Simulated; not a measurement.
# Mn2S4K4, PBEsol +U: a self-consistent calculation at fixed positions

Program: an electronic-structure code (development build), plane waves with its own PAW datasets. The cell is strained, with displaced atoms. It was generated, and needn't be a real material.

## Input

Lengths are in Å, energies in eV and positions fractional. Keys for the starting density, mixing and convergence are left out.

```yaml
crystal:
  lattice:
    - [0.035822, -0.022894, 6.210305]
    - [6.888694, 0.037834, 0.040187]
    - [3.460919, 6.346028, -3.108468]
  atoms:
    - { symbol: Mn, position: [0.265619, 0.017141, 0.998416], spin: 4.5 }
    - { symbol: Mn, position: [0.720361, 0.02806, 0.973033], spin: -4.5 }
    - { symbol: S, position: [0.905643, 0.27433, 0.807648], spin: 0.0 }
    - { symbol: S, position: [0.120513, 0.698814, 0.196914], spin: 0.0 }
    - { symbol: S, position: [0.552089, 0.091248, 0.184094], spin: 0.0 }
    - { symbol: S, position: [0.410836, 0.897485, 0.81118], spin: 0.0 }
    - { symbol: K, position: [0.160787, 0.181216, 0.312148], spin: 0.0 }
    - { symbol: K, position: [0.856606, 0.824293, 0.724748], spin: 0.0 }
    - { symbol: K, position: [0.346835, 0.46339, 0.709198], spin: 0.0 }
    - { symbol: K, position: [0.674793, 0.480701, 0.321148], spin: 0.0 }
kpoints:
  mp_grid: { grid: [3, 3, 3], shift: [0.0, 0.0, 0.0] }
magnetization:
  spin_polarized: true
scf:
  occupations: { method: tetrahedron }
hamiltonian:
  pseudopotentials: { kind: paw }
  xc: pbesol
  hubbard:
    projectors: all-electron-ortho-atomic
    sites: [{ species: Mn, l: d, u_eff: 4.14 }]
    double_counting: amf
basis:
  ecutwfc: 420
```

## Result

- Free energy: -17352.6020 eV per cell, -1735.2602 eV per atom (its zero depends on the PAW datasets)
- Valence electrons: 90
- k-points at the start of the run: 14
- Spin: collinear
- Total spin moment of the cell: about 0.0 μB

Electrons near each atom are the smooth valence density's integral over a sphere (radii in Å: Mn 1.40, S 1.32, K 1.40). The spheres may overlap, only waves up to 11 Å⁻¹ are summed, and the values aren't ionic charges. The spin moments are the program's own, from other spheres that don't overlap.

| Atom | Electrons | Spin moment, μB |
|---|---|---|
| Mn 1 | 14.71 | 0.62 |
| Mn 2 | 14.33 | -0.68 |
| S 3 | 5.45 | 0.01 |
| S 4 | 5.27 | -0.01 |
| S 5 | 5.56 | 0.03 |
| S 6 | 5.39 | -0.03 |
| K 7 | 7.84 | 0.00 |
| K 8 | 7.85 | 0.00 |
| K 9 | 7.86 | 0.00 |
| K 10 | 7.83 | 0.00 |

Long-wave Fourier components of the smooth valence density, as its integral over the cell times exp(-iG·r), in electrons:

| h k l | d, Å | Re | Im |
|---|---|---|---|
| 0 0 1 | 6.315 | 25.2 | 3.34 |
| 0 1 1 | 6.075 | 24.5 | 1.57 |
| 0 1 0 | 6.019 | 24.2 | -6.34 |
| 1 0 -1 | 5.589 | -0.48 | -0.88 |
| 1 0 0 | 5.556 | -3.99 | -1.86 |
| 1 1 0 | 4.639 | -3.55 | 0.81 |
| 1 -1 -1 | 4.586 | 0.27 | -2.45 |
| 1 1 1 | 3.742 | -12.8 | 2.14 |
| 1 1 -1 | 3.736 | 6.35 | 1.22 |
| 1 -1 -2 | 3.733 | -7.56 | -1.87 |
| 1 -1 0 | 3.688 | 1.39 | -2.48 |
| 0 1 2 | 3.610 | 30.7 | 0.32 |
| 0 1 -1 | 3.575 | 32.6 | -4.09 |
| 1 0 -2 | 3.497 | 1.58 | -0.32 |

This state isn't known to be the ground state.
